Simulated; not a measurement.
# SrRhHSi, a composed functional: a self-consistent calculation at fixed positions

Program: an electronic-structure code (development build), plane waves with its own PAW datasets. The cell is a known structure type with other elements put in, at an estimated volume. It was generated, and needn't be a real material.

## Input

Lengths are in Å, energies in eV and positions fractional. Keys for the starting density, mixing and convergence are left out.

```yaml
crystal:
  lattice:
    - [2.029039, 3.514398, 0.0]
    - [-2.029039, 3.514398, 0.0]
    - [0.0, 0.0, 4.847195]
  atoms:
    - { symbol: Sr, position: [0.0, 0.0, 0.0] }
    - { symbol: Rh, position: [0.6667, 0.6666, 0.5494] }
    - { symbol: H, position: [0.6667, 0.6666, 0.9031] }
    - { symbol: Si, position: [0.3333, 0.3334, 0.4444] }
kpoints:
  mp_grid: { grid: [5, 5, 4], shift: [0.0, 0.0, 0.0] }
magnetization:
  spin_polarized: false
scf:
  occupations: { method: fermi_dirac }
  lower_state_search: "off"
hamiltonian:
  pseudopotentials: { kind: paw }
  xc:
    exchange: { pbe: { weight: 1.0, kappa: 1.024, mu: 0.138 } }
    correlation: { pbe: { weight: 1.0, beta: 0.0493 } }
basis:
  ecutwfc: 420
```

## Result

- Free energy: -10493.6318 eV per cell, -2623.4079 eV per atom (its zero depends on the PAW datasets)
- Energy extrapolated to zero smearing: -10493.6115 eV per cell
- Valence electrons: 32
- k-points at the start of the run: 33
- Spin: not polarised

Electrons near each atom are the smooth valence density's integral over a sphere (radii in Å: Sr 1.40, Rh 1.40, H 0.66, Si 1.40). The spheres may overlap, only waves up to 11 Å⁻¹ are summed, and the values aren't ionic charges.

| Atom | Electrons |
|---|---|
| Sr 1 | 8.12 |
| Rh 2 | 16.46 |
| H 3 | 0.68 |
| Si 4 | 3.48 |

Long-wave Fourier components of the smooth valence density, as its integral over the cell times exp(-iG·r), in electrons:

| h k l | d, Å | Re | Im |
|---|---|---|---|
| 0 0 1 | 4.847 | -8.02 | 3.94 |
| 0 1 0 | 3.514 | -1.66 | 9.79 |
| 1 1 0 | 3.514 | -1.65 | -9.79 |
| 1 0 0 | 3.514 | -1.65 | 9.79 |
| 0 1 1 | 2.845 | 6.03 | -8.77 |
| 0 1 -1 | 2.845 | 12.6 | -5.59 |
| 1 0 1 | 2.845 | 6.03 | -8.77 |
| 1 0 -1 | 2.845 | 12.6 | -5.59 |
| 1 1 1 | 2.845 | 12.6 | 5.59 |
| 1 1 -1 | 2.845 | 6.03 | 8.77 |
| 0 0 2 | 2.424 | 10.9 | -4.18 |
| 1 -1 0 | 2.029 | 9.59 | 0.00 |
| 1 2 0 | 2.029 | 9.59 | 0.00 |
| 2 1 0 | 2.029 | 9.59 | 0.00 |

This state isn't known to be the ground state.
